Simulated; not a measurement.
# F8Zr2Au2, a composed functional: a self-consistent calculation at fixed positions

Program: an electronic-structure code (development build), plane waves with its own PAW datasets. The cell is a known structure type with other elements put in, at an estimated volume. It was generated, and needn't be a real material.

## Input

Lengths are in Å, energies in eV and positions fractional. Keys for the starting density, mixing and convergence are left out.

```yaml
crystal:
  lattice:
    - [0.0, 5.549019, 0.0]
    - [5.549019, 0.0, 0.0]
    - [2.77451, 2.77451, -5.160391]
  atoms:
    - { symbol: F, position: [0.812, 0.312, 0.73] }
    - { symbol: F, position: [0.312, 0.458, 0.73] }
    - { symbol: F, position: [0.458, 0.958, 0.73] }
    - { symbol: F, position: [0.958, 0.812, 0.73] }
    - { symbol: F, position: [0.688, 0.542, 0.27] }
    - { symbol: F, position: [0.188, 0.688, 0.27] }
    - { symbol: F, position: [0.042, 0.188, 0.27] }
    - { symbol: F, position: [0.542, 0.042, 0.27] }
    - { symbol: Zr, position: [0.25, 0.25, 0.5] }
    - { symbol: Zr, position: [0.75, 0.75, 0.5] }
    - { symbol: Au, position: [0.5, 0.0, 0.0] }
    - { symbol: Au, position: [0.0, 0.5, 0.0] }
kpoints:
  mp_grid: { grid: [4, 4, 4], shift: [0.0, 0.0, 0.5] }
magnetization:
  spin_polarized: false
scf:
  occupations: { method: fermi_dirac, width: 0.0458 }
  lower_state_search: "off"
hamiltonian:
  pseudopotentials: { kind: paw }
  xc:
    exchange: { pbe: { weight: 1.0, kappa: 0.656, mu: 0.1927 } }
    correlation: lda
basis:
  ecutwfc: 420
```

## Result

- Free energy: -41320.4844 eV per cell, -3443.3737 eV per atom (its zero depends on the PAW datasets)
- Energy extrapolated to zero smearing: -41320.4548 eV per cell
- Valence electrons: 118
- k-points at the start of the run: 11
- Spin: not polarised

Electrons near each atom are the smooth valence density's integral over a sphere (radii in Å: F 0.96, Zr 1.40, Au 1.40). The spheres may overlap, only waves up to 11 Å⁻¹ are summed, and the values aren't ionic charges.

| Atom | Electrons |
|---|---|
| F 1 | 6.79 |
| F 2 | 6.79 |
| F 3 | 6.79 |
| F 4 | 6.79 |
| F 5 | 6.79 |
| F 6 | 6.79 |
| F 7 | 6.79 |
| F 8 | 6.79 |
| Zr 9 | 9.76 |
| Zr 10 | 9.76 |
| Au 11 | 18.42 |
| Au 12 | 18.42 |

Long-wave Fourier components of the smooth valence density, as its integral over the cell times exp(-iG·r), in electrons:

| h k l | d, Å | Re | Im |
|---|---|---|---|
| 0 0 1 | 5.160 | 7.68 | 0.00 |
| 1 1 1 | 3.924 | -22.7 | 0.00 |
| 1 -1 0 | 3.924 | -22.7 | 0.00 |
| 1 1 0 | 3.123 | -35.5 | 0.00 |
| 1 1 2 | 3.123 | -35.5 | 0.00 |
| 1 -1 1 | 3.123 | -35.5 | 0.00 |
| 1 -1 -1 | 3.123 | -35.5 | 0.00 |
| 0 2 1 | 2.775 | 7.27 | 0.00 |
| 2 0 1 | 2.775 | 7.27 | 0.00 |
| 0 0 2 | 2.580 | -8.47 | 0.00 |
| 0 2 0 | 2.444 | 12.9 | 0.00 |
| 0 2 2 | 2.444 | 12.9 | 0.00 |
| 2 0 0 | 2.444 | 12.9 | 0.00 |
| 2 0 2 | 2.444 | 12.9 | 0.00 |

This state isn't known to be the ground state.
